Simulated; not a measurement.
# SnAs, r2SCAN: a self-consistent calculation at fixed positions

Program: an electronic-structure code (development build), plane waves with its own PAW datasets. The cell is a known structure type with other elements put in, at an estimated volume. It was generated, and needn't be a real material.

## Input

Lengths are in Å, energies in eV and positions fractional. Keys for the starting density, mixing and convergence are left out.

```yaml
crystal:
  lattice:
    - [0.0, 3.982858, 0.0]
    - [3.982858, 0.0, 0.0]
    - [1.991429, 1.991429, -3.099684]
  atoms:
    - { symbol: Sn, position: [0.0, 0.0, 0.0] }
    - { symbol: As, position: [0.428, 0.428, 0.144] }
kpoints:
  mp_grid: { grid: [5, 5, 6], shift: [0.0, 0.0, 0.5] }
magnetization:
  spin_polarized: false
scf:
  occupations: { method: fermi_dirac }
  lower_state_search: "off"
hamiltonian:
  pseudopotentials: { kind: paw }
  xc: r2scan
basis:
  ecutwfc: 500
```

## Result

- Free energy: -10903.3239 eV per cell, -5451.6619 eV per atom (its zero depends on the PAW datasets)
- Energy extrapolated to zero smearing: -10903.3124 eV per cell
- Valence electrons: 29
- k-points at the start of the run: 45
- Spin: not polarised

Electrons near each atom are the smooth valence density's integral over a sphere (radii in Å: Sn 1.40, As 1.40). The spheres may overlap, only waves up to 11 Å⁻¹ are summed, and the values aren't ionic charges.

| Atom | Electrons |
|---|---|
| Sn 1 | 12.17 |
| As 2 | 14.05 |

Long-wave Fourier components of the smooth valence density, as the integral over the cell of the density times exp(-iG·r), in electrons:

| h k l | d, Å | Re | Im |
|---|---|---|---|
| 0 1 0 | 3.351 | -0.83 | -4.71 |
| 0 1 1 | 3.351 | -0.83 | 4.71 |
| 1 0 0 | 3.351 | -0.83 | -4.71 |
| 1 0 1 | 3.351 | -0.83 | 4.71 |
| 0 0 1 | 3.100 | 14.7 | -8.12 |
| 1 1 1 | 2.816 | 17.3 | 0.00 |
| 1 -1 0 | 2.816 | 17.3 | 0.00 |
| 1 1 0 | 2.084 | 10.1 | 5.82 |
| 1 1 2 | 2.084 | 10.1 | -5.82 |
| 1 -1 1 | 2.084 | 10.1 | -5.82 |
| 1 -1 -1 | 2.084 | 10.1 | 5.82 |
| 0 2 1 | 1.991 | 12.3 | 0.00 |
| 2 0 1 | 1.991 | 12.3 | 0.00 |
| 0 1 2 | 1.834 | 3.22 | 6.27 |

This state isn't known to be the ground state.
